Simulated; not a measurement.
# Sc4Ge4Mg2, a composed functional: a self-consistent calculation at fixed positions

Program: an electronic-structure code (development build), plane waves with its own PAW datasets. The cell is a known structure type with other elements put in, then strained and with its atoms displaced. It was generated, and needn't be a real material.

## Input

Lengths are in Å, energies in eV and positions fractional. Keys for the starting density, mixing and convergence are left out.

```yaml
crystal:
  lattice:
    - [7.209499, -0.068724, 0.03812]
    - [-0.068724, 6.6999, 0.045072]
    - [0.020859, 0.024663, 3.919638]
  atoms:
    - { symbol: Sc, position: [0.166433, 0.662451, 0.490572] }
    - { symbol: Sc, position: [0.320009, 0.172687, 0.493539] }
    - { symbol: Sc, position: [0.829494, 0.328619, 0.49146] }
    - { symbol: Sc, position: [0.672794, 0.822994, 0.459968] }
    - { symbol: Ge, position: [0.384308, 0.885605, 0.993534] }
    - { symbol: Ge, position: [0.118379, 0.379386, 0.999616] }
    - { symbol: Ge, position: [0.631664, 0.127532, 0.987838] }
    - { symbol: Ge, position: [0.864599, 0.625598, 0.993918] }
    - { symbol: Mg, position: [0.999174, 0.010904, 0.002938] }
    - { symbol: Mg, position: [0.498559, 0.500263, 0.982678] }
kpoints:
  mp_grid: { grid: [2, 2, 3], shift: [0, 0, 0] }
magnetization:
  spin_polarized: false
scf:
  occupations: { method: gaussian, width: 0.0581 }
hamiltonian:
  pseudopotentials: { kind: paw }
  xc: { exchange: pbe, correlation: pbe, exx: { coeff: 0.172 } }
basis:
  ecutwfc: 420
```

## Result

The hybrid ran on the mesh above. Its free energy and density were then corrected to a 3×3×5 mesh, by adding the change that a PBE run showed between the two meshes.

- Free energy: -29581.5208 eV per cell, -2958.1521 eV per atom (its zero depends on the PAW datasets)
- Valence electrons: 120
- k-points at the start of the run: 8
- Spin: not polarised

Electrons near each atom are the smooth valence density's integral over a sphere (radii in Å: Sc 1.40, Ge 1.40, Mg 1.40). The spheres may overlap, only waves up to 11 Å⁻¹ are summed, and the values aren't ionic charges.

| Atom | Electrons |
|---|---|
| Sc 1 | 9.48 |
| Sc 2 | 9.48 |
| Sc 3 | 9.54 |
| Sc 4 | 9.52 |
| Ge 5 | 13.24 |
| Ge 6 | 13.29 |
| Ge 7 | 13.27 |
| Ge 8 | 13.27 |
| Mg 9 | 9.08 |
| Mg 10 | 9.09 |

Long-wave Fourier components of the smooth valence density, as its integral over the cell times exp(-iG·r), in electrons:

| h k l | d, Å | Re | Im |
|---|---|---|---|
| 1 0 0 | 7.208 | 0.48 | 1.82 |
| 0 1 0 | 6.699 | -0.62 | -1.25 |
| 1 -1 0 | 4.956 | -14.0 | 1.31 |
| 1 1 0 | 4.859 | -16.0 | -1.59 |
| 0 0 1 | 3.919 | 29.7 | -0.65 |
| 2 0 0 | 3.604 | -1.01 | -0.45 |
| 1 0 1 | 3.459 | -0.26 | 0.72 |
| 1 0 -1 | 3.428 | -1.64 | 2.67 |
| 0 1 1 | 3.402 | 2.25 | -1.45 |
| 0 1 -1 | 3.364 | -0.48 | 0.31 |
| 0 2 0 | 3.349 | 1.49 | -1.75 |
| 2 -1 0 | 3.200 | 9.15 | 0.97 |
| 2 1 0 | 3.148 | -8.40 | 1.19 |
| 1 -1 -1 | 3.078 | -1.49 | 1.55 |

This state isn't known to be the ground state.
